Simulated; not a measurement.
# Yb2NdCs, r2SCAN: a self-consistent calculation at fixed positions

Program: an electronic-structure code (development build), plane waves with its own PAW datasets. The cell is a known structure type with other elements put in, at an estimated volume. It was generated, and needn't be a real material.

## Input

Lengths are in Å, energies in eV and positions fractional. Keys for the starting density, mixing and convergence are left out.

```yaml
crystal:
  lattice:
    - [2.125761, 3.681922, 0.0]
    - [-2.125761, 3.681922, 0.0]
    - [0.0, -2.454614, 7.759364]
  atoms:
    - { symbol: Yb, position: [0.23382, 0.23382, 0.70146] }
    - { symbol: Yb, position: [0.76618, 0.76618, 0.29854] }
    - { symbol: Nd, position: [0.5, 0.5, 0.5] }
    - { symbol: Cs, position: [0.0, 0.0, 0.0] }
kpoints:
  mp_grid: { grid: [5, 5, 3], shift: [0.5, 0.5, 0.0] }
magnetization:
  spin_polarized: false
scf:
  occupations: { method: fermi_dirac }
  lower_state_search: "off"
hamiltonian:
  pseudopotentials: { kind: paw }
  xc: r2scan
basis:
  ecutwfc: 500
```

## Result

- Free energy: -40636.1773 eV per cell, -10159.0443 eV per atom (its zero depends on the PAW datasets)
- Energy extrapolated to zero smearing: -40635.9606 eV per cell
- Valence electrons: 71
- k-points at the start of the run: 24
- Spin: not polarised

Electrons near each atom are the smooth valence density's integral over a sphere (radii in Å: Yb 1.40, Nd 1.40, Cs 1.40). The spheres may overlap, only waves up to 11 Å⁻¹ are summed, and the values aren't ionic charges.

| Atom | Electrons |
|---|---|
| Yb 1 | 22.24 |
| Yb 2 | 22.24 |
| Nd 3 | 11.88 |
| Cs 4 | 6.76 |

Long-wave Fourier components of the smooth valence density, as its integral over the cell times exp(-iG·r), in electrons:

| h k l | d, Å | Re | Im |
|---|---|---|---|
| 0 0 1 | 7.759 | -18.4 | 0.00 |
| 0 0 2 | 3.880 | -17.7 | 0.00 |
| 0 1 0 | 3.637 | -0.29 | 0.00 |
| 1 0 0 | 3.637 | -0.29 | 0.00 |
| 1 1 -1 | 3.637 | -0.28 | 0.00 |
| 0 1 -1 | 3.510 | -23.2 | 0.00 |
| 1 0 -1 | 3.510 | -23.2 | 0.00 |
| 1 1 0 | 3.510 | -23.2 | 0.00 |
| 0 1 1 | 3.111 | 40.5 | 0.00 |
| 1 1 -2 | 3.111 | 40.5 | 0.00 |
| 1 0 1 | 3.111 | 40.5 | 0.00 |
| 0 1 -2 | 2.888 | 12.3 | 0.00 |
| 1 1 1 | 2.888 | 12.3 | 0.00 |
| 1 0 -2 | 2.888 | 12.3 | 0.00 |

A later search on this cell and these settings reached a state 13 meV per atom lower, so the state above isn't the ground state.
